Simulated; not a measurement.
# Ga4CaBaO8, PBE: a self-consistent calculation at fixed positions

Program: an electronic-structure code (development build), plane waves with its own PAW datasets. The cell is strained, with displaced atoms. It was generated, and needn't be a real material.

## Input

Lengths are in Å, energies in eV and positions fractional. Keys for the starting density, mixing and convergence are left out.

```yaml
crystal:
  lattice:
    - [-0.029605, 0.11017, 5.165421]
    - [4.192284, -4.686971, 2.460754]
    - [3.933144, 4.428168, -2.508098]
  atoms:
    - { symbol: Ga, position: [0.622815, 0.134554, 0.457684] }
    - { symbol: Ga, position: [0.294469, 0.875038, 0.547562] }
    - { symbol: Ga, position: [0.624748, 0.54799, 0.870525] }
    - { symbol: Ga, position: [0.293764, 0.454133, 0.124724] }
    - { symbol: Ca, position: [0.928892, 0.508968, 0.510613] }
    - { symbol: Ba, position: [0.990977, 0.012134, 0.996965] }
    - { symbol: O, position: [0.279201, 0.11571, 0.462407] }
    - { symbol: O, position: [0.939735, 0.879841, 0.541191] }
    - { symbol: O, position: [0.264907, 0.527365, 0.863576] }
    - { symbol: O, position: [0.941777, 0.460804, 0.131272] }
    - { symbol: O, position: [0.408351, 0.679704, 0.3385] }
    - { symbol: O, position: [0.747397, 0.330048, 0.666887] }
    - { symbol: O, position: [0.590342, 0.189525, 0.194526] }
    - { symbol: O, position: [0.584245, 0.806672, 0.805451] }
kpoints:
  mp_grid: { grid: [4, 3, 3], shift: [0.5, 0.5, 0.0] }
magnetization:
  spin_polarized: false
scf:
  occupations: { method: gaussian, width: 0.016 }
  lower_state_search: "off"
hamiltonian:
  pseudopotentials: { kind: paw }
  xc: pbe
basis:
  ecutwfc: 420
```

## Result

- Free energy: -27448.3439 eV per cell, -1960.5960 eV per atom (its zero depends on the PAW datasets)
- Energy extrapolated to zero smearing: -27448.3439 eV per cell
- Valence electrons: 120
- k-points at the start of the run: 18
- Spin: not polarised

Electrons near each atom are the smooth valence density's integral over a sphere (radii in Å: Ga 1.40, Ca 1.40, Ba 1.40, O 0.95). The spheres may overlap, only waves up to 11 Å⁻¹ are summed, and the values aren't ionic charges.

| Atom | Electrons |
|---|---|
| Ga 1 | 13.76 |
| Ga 2 | 13.94 |
| Ga 3 | 13.30 |
| Ga 4 | 13.32 |
| Ca 5 | 8.52 |
| Ba 6 | 7.35 |
| O 7 | 5.76 |
| O 8 | 5.74 |
| O 9 | 5.76 |
| O 10 | 5.74 |
| O 11 | 5.78 |
| O 12 | 5.83 |
| O 13 | 5.76 |
| O 14 | 5.78 |

Long-wave Fourier components of the smooth valence density, as the integral over the cell of the density times exp(-iG·r), in electrons:

| h k l | d, Å | Re | Im |
|---|---|---|---|
| 0 1 0 | 6.285 | -11.0 | -0.50 |
| 0 0 1 | 5.905 | -12.4 | 1.60 |
| 0 1 -1 | 4.603 | -12.5 | -0.23 |
| 1 0 0 | 4.585 | -13.7 | -0.65 |
| 1 1 -1 | 4.423 | -15.2 | -0.37 |
| 1 0 -1 | 4.374 | 11.7 | 0.09 |
| 1 1 0 | 4.336 | 10.5 | -0.19 |
| 0 1 1 | 4.056 | -38.5 | -1.57 |
| 1 -1 0 | 3.287 | -11.6 | -1.44 |
| 1 0 1 | 3.159 | -10.0 | -0.93 |
| 1 2 -1 | 3.153 | -11.2 | -1.12 |
| 0 2 0 | 3.143 | 20.5 | -0.52 |
| 1 -1 -1 | 3.100 | 21.0 | 11.1 |
| 1 1 -2 | 3.066 | -10.2 | -1.37 |

This state isn't known to be the ground state.
